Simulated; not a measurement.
# Cu2Er, LDA: a self-consistent calculation at fixed positions

Program: an electronic-structure code (development build), plane waves with its own PAW datasets. The cell is a crystal's, with a point defect. It was generated, and needn't be a real material.

## Input

Lengths are in Å, energies in eV and positions fractional. Keys for the starting density, mixing and convergence are left out.

```yaml
crystal:
  lattice:
    - [6.898937, -0.001269, 0.000932]
    - [-0.000635, 3.44896, -2.0e-05]
    - [0.000466, -2.0e-05, 3.449553]
  atoms:
    - { symbol: Cu, position: [0.005388, 0.988002, 0.001227] }
    - { symbol: Cu, position: [0.493396, 0.994207, 0.010489] }
    - { symbol: Er, position: [0.747823, 0.516046, 0.50334] }
kpoints:
  mp_grid: { grid: [3, 5, 5], shift: [0.5, 0.5, 0.5] }
magnetization:
  spin_polarized: false
scf:
  occupations: { method: fermi_dirac, width: 0.0104 }
  lower_state_search: "off"
hamiltonian:
  pseudopotentials: { kind: paw }
  xc: lda
basis:
  ecutwfc: 420
```

## Result

- Free energy: -24970.6601 eV per cell, -8323.5534 eV per atom (its zero depends on the PAW datasets)
- Energy extrapolated to zero smearing: -24970.6434 eV per cell
- Valence electrons: 60
- k-points at the start of the run: 38
- Spin: not polarised

Electrons near each atom are the smooth valence density's integral over a sphere (radii in Å: Cu 1.40, Er 1.40). The spheres may overlap, only waves up to 11 Å⁻¹ are summed, and the values aren't ionic charges.

| Atom | Electrons |
|---|---|
| Cu 1 | 18.18 |
| Cu 2 | 18.19 |
| Er 3 | 19.98 |

Long-wave Fourier components of the smooth valence density, as its integral over the cell times exp(-iG·r), in electrons:

| h k l | d, Å | Re | Im |
|---|---|---|---|
| 1 0 0 | 6.899 | -0.27 | 18.6 |
| 0 0 1 | 3.450 | 15.1 | -0.81 |
| 2 0 0 | 3.450 | 15.0 | -0.20 |
| 0 1 0 | 3.449 | 15.1 | 3.32 |
| 1 0 1 | 3.086 | -0.11 | -14.9 |
| 1 -1 0 | 3.085 | 1.61 | -16.2 |
| 1 0 -1 | 3.085 | 0.59 | -16.6 |
| 1 1 0 | 3.084 | -1.27 | -15.1 |
| 2 0 1 | 2.439 | 38.6 | -0.68 |
| 2 -1 0 | 2.439 | 38.4 | 0.34 |
| 0 1 -1 | 2.439 | 38.4 | 1.43 |
| 0 1 1 | 2.439 | 38.5 | -1.02 |
| 2 0 -1 | 2.439 | 38.5 | 1.76 |
| 2 1 0 | 2.438 | 38.6 | 0.74 |

This state isn't known to be the ground state.
